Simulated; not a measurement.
# V4Zr4Si4, r2SCAN: a self-consistent calculation at fixed positions

Program: an electronic-structure code (development build), plane waves with its own PAW datasets. The cell is strained, with displaced atoms. It was generated, and needn't be a real material.

## Input

Lengths are in Å, energies in eV and positions fractional. Keys for the starting density, mixing and convergence are left out.

```yaml
crystal:
  lattice:
    - [7.471919, -0.253849, 0.010337]
    - [-0.126924, 3.742522, -0.008571]
    - [3.746047, -0.143654, 7.411572]
  atoms:
    - { symbol: V, position: [0.998263, 0.015188, 0.999639] }
    - { symbol: V, position: [0.492965, 0.95623, 0.997895] }
    - { symbol: V, position: [0.232645, 0.504105, 0.009995] }
    - { symbol: V, position: [0.748005, 0.476966, 0.000188] }
    - { symbol: Zr, position: [0.416838, 0.006892, 0.634885] }
    - { symbol: Zr, position: [0.926592, 0.009143, 0.644132] }
    - { symbol: Zr, position: [0.297742, 0.492537, 0.372567] }
    - { symbol: Zr, position: [0.827153, 0.493014, 0.36121] }
    - { symbol: Si, position: [0.129586, 0.004521, 0.250544] }
    - { symbol: Si, position: [0.640279, 0.999112, 0.24121] }
    - { symbol: Si, position: [0.132415, 0.49195, 0.752567] }
    - { symbol: Si, position: [0.629652, 0.521866, 0.755042] }
kpoints:
  mp_grid: { grid: [3, 5, 3], shift: [0.0, 0.5, 0.5] }
magnetization:
  spin_polarized: false
scf:
  occupations: { method: fermi_dirac }
  lower_state_search: "off"
hamiltonian:
  pseudopotentials: { kind: paw }
  xc: r2scan
basis:
  ecutwfc: 500
```

## Result

- Free energy: -31012.9812 eV per cell, -2584.4151 eV per atom (its zero depends on the PAW datasets)
- Energy extrapolated to zero smearing: -31012.8757 eV per cell
- Valence electrons: 116
- k-points at the start of the run: 23
- Spin: not polarised

Electrons near each atom are the smooth valence density's integral over a sphere (radii in Å: V 1.40, Zr 1.40, Si 1.40). The spheres may overlap, only waves up to 11 Å⁻¹ are summed, and the values aren't ionic charges.

| Atom | Electrons |
|---|---|
| V 1 | 12.34 |
| V 2 | 12.28 |
| V 3 | 12.33 |
| V 4 | 12.26 |
| Zr 5 | 9.98 |
| Zr 6 | 10.03 |
| Zr 7 | 10.00 |
| Zr 8 | 10.00 |
| Si 9 | 3.73 |
| Si 10 | 3.60 |
| Si 11 | 3.73 |
| Si 12 | 3.63 |

Long-wave Fourier components of the smooth valence density, as its integral over the cell times exp(-iG·r), in electrons:

| h k l | d, Å | Re | Im |
|---|---|---|---|
| 0 0 1 | 7.406 | 20.6 | -0.02 |
| 1 0 1 | 6.669 | -0.14 | 0.11 |
| 1 0 0 | 6.655 | 3.32 | -1.49 |
| 1 0 2 | 4.122 | -1.46 | -0.62 |
| 1 0 -1 | 4.112 | 0.65 | 2.13 |
| 0 1 0 | 3.736 | -0.29 | -0.75 |
| 2 0 1 | 3.729 | 0.04 | -1.35 |
| 0 0 2 | 3.703 | 27.0 | -0.81 |
| 1 -1 1 | 3.350 | -0.97 | 4.14 |
| 1 -1 0 | 3.342 | -2.81 | 3.64 |
| 0 1 -1 | 3.342 | 0.27 | -13.6 |
| 2 0 2 | 3.334 | 1.77 | -13.4 |
| 0 1 1 | 3.330 | 0.01 | 16.3 |
| 2 0 0 | 3.328 | -2.36 | 13.3 |

This state isn't known to be the ground state.
